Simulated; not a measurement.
# SeTl2Cl6, BLYP: a self-consistent calculation at fixed positions

Program: an electronic-structure code (development build), plane waves with its own PAW datasets. The cell is a known structure type with other elements put in, at an estimated volume. It was generated, and needn't be a real material.

## Input

Lengths are in Å, energies in eV and positions fractional. Keys for the starting density, mixing and convergence are left out.

```yaml
crystal:
  lattice:
    - [0.0, 5.049393, 5.049393]
    - [5.049393, 0.0, 5.049393]
    - [5.049393, 5.049393, 0.0]
  atoms:
    - { symbol: Se, position: [0.0, 0.0, 0.0] }
    - { symbol: Tl, position: [0.25, 0.25, 0.25] }
    - { symbol: Tl, position: [0.75, 0.75, 0.75] }
    - { symbol: Cl, position: [0.755, 0.245, 0.245] }
    - { symbol: Cl, position: [0.245, 0.755, 0.245] }
    - { symbol: Cl, position: [0.245, 0.755, 0.755] }
    - { symbol: Cl, position: [0.755, 0.245, 0.755] }
    - { symbol: Cl, position: [0.245, 0.245, 0.755] }
    - { symbol: Cl, position: [0.755, 0.755, 0.245] }
kpoints:
  mp_grid: { grid: [3, 3, 3], shift: [0.0, 0.0, 0.0] }
magnetization:
  spin_polarized: false
scf:
  occupations: { method: gaussian, width: 0.1108 }
  lower_state_search: "off"
hamiltonian:
  pseudopotentials: { kind: paw }
  xc: blyp
basis:
  ecutwfc: 420
```

## Result

- Free energy: -34937.9149 eV per cell, -3881.9905 eV per atom (its zero depends on the PAW datasets)
- Energy extrapolated to zero smearing: -34937.9149 eV per cell
- Valence electrons: 84
- k-points at the start of the run: 4
- Spin: not polarised

Electrons near each atom are the smooth valence density's integral over a sphere (radii in Å: Se 1.40, Tl 1.40, Cl 1.28). The spheres may overlap, only waves up to 11 Å⁻¹ are summed, and the values aren't ionic charges.

| Atom | Electrons |
|---|---|
| Se 1 | 14.67 |
| Tl 2 | 11.08 |
| Tl 3 | 11.08 |
| Cl 4 | 6.14 |
| Cl 5 | 6.14 |
| Cl 6 | 6.14 |
| Cl 7 | 6.14 |
| Cl 8 | 6.14 |
| Cl 9 | 6.14 |

Long-wave Fourier components of the smooth valence density, as its integral over the cell times exp(-iG·r), in electrons:

| h k l | d, Å | Re | Im |
|---|---|---|---|
| 0 0 1 | 5.830 | 15.0 | 0.00 |
| 0 1 0 | 5.830 | 15.0 | 0.00 |
| 1 0 0 | 5.830 | 15.0 | 0.00 |
| 1 1 1 | 5.830 | 15.0 | 0.00 |
| 0 1 1 | 5.049 | 4.43 | 0.00 |
| 1 0 1 | 5.049 | 4.43 | 0.00 |
| 1 1 0 | 5.049 | 4.43 | 0.00 |
| 0 1 -1 | 3.571 | 19.1 | 0.00 |
| 1 0 -1 | 3.571 | 19.1 | 0.00 |
| 1 1 2 | 3.571 | 19.1 | 0.00 |
| 1 2 1 | 3.571 | 19.1 | 0.00 |
| 1 -1 0 | 3.571 | 19.1 | 0.00 |
| 2 1 1 | 3.571 | 19.1 | 0.00 |
| 0 1 2 | 3.045 | 10.5 | 0.00 |

This state isn't known to be the ground state.
